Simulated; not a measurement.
# Hf4Co8, a composed functional: a self-consistent calculation at fixed positions

Program: an electronic-structure code (development build), plane waves with its own PAW datasets. The cell is strained, with displaced atoms. It was generated, and needn't be a real material.

## Input

Lengths are in Å, energies in eV and positions fractional. Keys for the starting density, mixing and convergence are left out.

```yaml
crystal:
  lattice:
    - [-3.293507, 6.904914, 3.209707]
    - [3.49757, -0.047827, 3.509424]
    - [3.462298, 3.54313, -0.012555]
  atoms:
    - { symbol: Hf, position: [0.011368, 0.988364, 0.00301] }
    - { symbol: Hf, position: [0.501546, 0.524238, 0.014468] }
    - { symbol: Hf, position: [0.131906, 0.390154, 0.256719] }
    - { symbol: Hf, position: [0.618708, 0.877258, 0.290474] }
    - { symbol: Co, position: [0.315686, 0.937871, 0.662633] }
    - { symbol: Co, position: [0.817875, 0.437878, 0.618756] }
    - { symbol: Co, position: [0.031523, 0.665949, 0.583207] }
    - { symbol: Co, position: [0.608118, 0.196184, 0.585845] }
    - { symbol: Co, position: [0.309258, 0.952609, 0.116568] }
    - { symbol: Co, position: [0.868616, 0.444959, 0.111697] }
    - { symbol: Co, position: [0.339126, 0.426711, 0.643821] }
    - { symbol: Co, position: [0.798752, 0.930624, 0.598963] }
kpoints:
  mp_grid: { grid: [3, 4, 5], shift: [0.0, 0.0, 0.5] }
magnetization:
  spin_polarized: false
scf:
  occupations: { method: fermi_dirac, width: 0.0132 }
  lower_state_search: "off"
hamiltonian:
  pseudopotentials: { kind: paw }
  xc: { exchange: r2scan, correlation: pbe }
basis:
  ecutwfc: 500
```

## Result

- Free energy: -103969.0743 eV per cell, -8664.0895 eV per atom (its zero depends on the PAW datasets)
- Energy extrapolated to zero smearing: -103969.0691 eV per cell
- Valence electrons: 240
- k-points at the start of the run: 31
- Spin: not polarised

Electrons near each atom are the smooth valence density's integral over a sphere (radii in Å: Hf 1.40, Co 1.39). The spheres may overlap, only waves up to 11 Å⁻¹ are summed, and the values aren't ionic charges.

| Atom | Electrons |
|---|---|
| Hf 1 | 24.14 |
| Hf 2 | 24.04 |
| Hf 3 | 24.17 |
| Hf 4 | 24.12 |
| Co 5 | 17.02 |
| Co 6 | 17.54 |
| Co 7 | 17.47 |
| Co 8 | 17.36 |
| Co 9 | 17.02 |
| Co 10 | 17.22 |
| Co 11 | 16.99 |
| Co 12 | 17.38 |

Long-wave Fourier components of the smooth valence density, as its integral over the cell times exp(-iG·r), in electrons:

| h k l | d, Å | Re | Im |
|---|---|---|---|
| 1 0 0 | 7.706 | 3.35 | 2.47 |
| 1 0 1 | 4.276 | 1.01 | -21.7 |
| 0 1 0 | 4.245 | -3.09 | 3.85 |
| 0 1 1 | 4.194 | 1.55 | 3.25 |
| 1 -1 0 | 4.083 | -3.83 | 3.10 |
| 0 0 1 | 4.026 | -6.84 | -5.28 |
| 1 1 1 | 4.010 | 15.2 | -8.00 |
| 2 0 0 | 3.853 | 7.67 | 3.02 |
| 2 0 1 | 3.506 | -2.69 | -2.90 |
| 1 1 0 | 3.436 | -7.37 | -1.47 |
| 1 -1 -1 | 3.426 | -0.21 | -6.50 |
| 2 -1 0 | 3.192 | -13.6 | -20.0 |
| 2 1 1 | 3.143 | 6.32 | -6.90 |
| 1 0 -1 | 3.125 | 6.33 | -12.4 |

This state isn't known to be the ground state.
